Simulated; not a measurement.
# B3N6NaSr4, PBE: a self-consistent calculation at fixed positions

Program: an electronic-structure code (development build), plane waves with its own PAW datasets. The cell is strained, with displaced atoms. It was generated, and needn't be a real material.

## Input

Lengths are in Å, energies in eV and positions fractional. Keys for the starting density, mixing and convergence are left out.

```yaml
crystal:
  lattice:
    - [-3.721882, 3.708614, 3.728738]
    - [3.715368, -3.732779, 3.746389]
    - [3.795794, 3.806692, -3.752903]
  atoms:
    - { symbol: B, position: [0.017518, 0.519844, 0.508587] }
    - { symbol: B, position: [0.487282, 0.999162, 0.488517] }
    - { symbol: B, position: [0.482672, 0.486815, 0.985428] }
    - { symbol: "N", position: [0.007065, 0.329579, 0.323198] }
    - { symbol: "N", position: [0.319079, 0.008919, 0.33583] }
    - { symbol: "N", position: [0.020471, 0.686648, 0.677545] }
    - { symbol: "N", position: [0.69029, 0.013876, 0.693389] }
    - { symbol: "N", position: [0.319721, 0.329023, 0.997195] }
    - { symbol: "N", position: [0.662325, 0.688163, 0.005016] }
    - { symbol: Na, position: [0.985984, 0.990241, 0.000992] }
    - { symbol: Sr, position: [0.4861, 0.500574, 0.475074] }
    - { symbol: Sr, position: [0.481108, 0.973214, 0.999456] }
    - { symbol: Sr, position: [0.014803, 0.001756, 0.527567] }
    - { symbol: Sr, position: [0.007664, 0.51273, 0.989996] }
kpoints:
  mp_grid: { grid: [4, 4, 4], shift: [0.0, 0.5, 0.5] }
magnetization:
  spin_polarized: false
scf:
  occupations: { method: fermi_dirac }
  lower_state_search: "off"
hamiltonian:
  pseudopotentials: { kind: paw }
  xc: pbe
basis:
  ecutwfc: 420
```

## Result

- Free energy: -18448.1384 eV per cell, -1317.7242 eV per atom (its zero depends on the PAW datasets)
- Energy extrapolated to zero smearing: -18448.1384 eV per cell
- Valence electrons: 88
- k-points at the start of the run: 32
- Spin: not polarised

Electrons near each atom are the smooth valence density's integral over a sphere (radii in Å: B 1.15, N 1.02, Na 1.40, Sr 1.40). The spheres may overlap, only waves up to 11 Å⁻¹ are summed, and the values aren't ionic charges.

| Atom | Electrons |
|---|---|
| B 1 | 4.69 |
| B 2 | 4.39 |
| B 3 | 4.76 |
| N 4 | 5.03 |
| N 5 | 5.23 |
| N 6 | 5.25 |
| N 7 | 4.92 |
| N 8 | 5.24 |
| N 9 | 5.06 |
| Na 10 | 8.56 |
| Sr 11 | 8.08 |
| Sr 12 | 8.12 |
| Sr 13 | 8.11 |
| Sr 14 | 8.08 |

Long-wave Fourier components of the smooth valence density, as its integral over the cell times exp(-iG·r), in electrons:

| h k l | d, Å | Re | Im |
|---|---|---|---|
| 0 0 1 | 5.365 | 7.19 | 1.07 |
| 0 1 -1 | 5.316 | 6.72 | 0.07 |
| 1 0 -1 | 5.302 | 5.94 | -1.20 |
| 0 1 0 | 5.294 | 7.00 | 2.11 |
| 1 0 0 | 5.282 | 7.01 | -3.43 |
| 1 -1 0 | 5.260 | 6.82 | 1.37 |
| 1 -1 1 | 3.757 | 0.47 | 1.08 |
| 1 -1 -1 | 3.755 | 0.53 | 2.80 |
| 1 1 -1 | 3.737 | 0.88 | -0.76 |
| 0 1 -2 | 3.092 | -5.85 | 5.03 |
| 1 0 -2 | 3.089 | -6.14 | 1.36 |
| 0 1 1 | 3.079 | -5.18 | 3.15 |
| 1 0 1 | 3.077 | -5.59 | 3.33 |
| 1 1 -2 | 3.075 | -5.70 | 1.42 |

This state isn't known to be the ground state.
